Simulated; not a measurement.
# PtTe6Ca, r2SCAN: a self-consistent calculation at fixed positions

Program: an electronic-structure code (development build), plane waves with its own PAW datasets. The cell is a known structure type with other elements put in, at an estimated volume. It was generated, and needn't be a real material.

## Input

Lengths are in Å, energies in eV and positions fractional. Keys for the starting density, mixing and convergence are left out.

```yaml
crystal:
  lattice:
    - [6.932915, 0.0, 0.0]
    - [-3.466457, 6.004089, 0.0]
    - [-3.466457, 2.001363, 6.518355]
  atoms:
    - { symbol: Pt, position: [0.0, 0.0, 0.0] }
    - { symbol: Te, position: [0.245, 0.095, 0.79] }
    - { symbol: Te, position: [0.905, 0.36, 0.79] }
    - { symbol: Te, position: [0.64, 0.755, 0.79] }
    - { symbol: Te, position: [0.755, 0.905, 0.21] }
    - { symbol: Te, position: [0.095, 0.64, 0.21] }
    - { symbol: Te, position: [0.36, 0.245, 0.21] }
    - { symbol: Ca, position: [0.5, 0.5, 0.5] }
kpoints:
  mp_grid: { grid: [3, 3, 3], shift: [0.0, 0.0, 0.5] }
magnetization:
  spin_polarized: false
scf:
  occupations: { method: cold, width: 0.1546 }
  lower_state_search: "off"
hamiltonian:
  pseudopotentials: { kind: paw }
  xc: r2scan
basis:
  ecutwfc: 500
```

## Result

- Free energy: -56326.4810 eV per cell, -7040.8101 eV per atom (its zero depends on the PAW datasets)
- Energy extrapolated to zero smearing: -56326.4700 eV per cell
- Valence electrons: 124
- k-points at the start of the run: 6
- Spin: not polarised

Electrons near each atom are the smooth valence density's integral over a sphere (radii in Å: Pt 1.40, Te 1.40, Ca 1.40). The spheres may overlap, only waves up to 11 Å⁻¹ are summed, and the values aren't ionic charges.

| Atom | Electrons |
|---|---|
| Pt 1 | 17.62 |
| Te 2 | 14.08 |
| Te 3 | 14.08 |
| Te 4 | 14.08 |
| Te 5 | 14.08 |
| Te 6 | 14.08 |
| Te 7 | 14.08 |
| Ca 8 | 8.55 |

Long-wave Fourier components of the smooth valence density, as its integral over the cell times exp(-iG·r), in electrons:

| h k l | d, Å | Re | Im |
|---|---|---|---|
| 0 0 1 | 6.518 | 28.4 | 0.00 |
| 1 0 0 | 5.740 | 13.3 | 0.00 |
| 1 -1 -1 | 5.740 | 13.3 | 0.00 |
| 0 1 0 | 5.740 | 13.3 | 0.00 |
| 0 1 1 | 5.116 | 32.2 | 0.00 |
| 1 0 -1 | 5.116 | 32.2 | 0.00 |
| 1 -1 0 | 5.116 | 32.2 | 0.00 |
| 0 1 -1 | 3.791 | 13.5 | 0.00 |
| 1 0 1 | 3.791 | 13.5 | 0.00 |
| 1 -1 -2 | 3.791 | 13.5 | 0.00 |
| 1 1 0 | 3.466 | -11.3 | 0.00 |
| 2 -1 -1 | 3.466 | -11.3 | 0.00 |
| 1 -2 -1 | 3.466 | -11.3 | 0.00 |
| 0 1 2 | 3.277 | 5.06 | 0.00 |

This state isn't known to be the ground state.
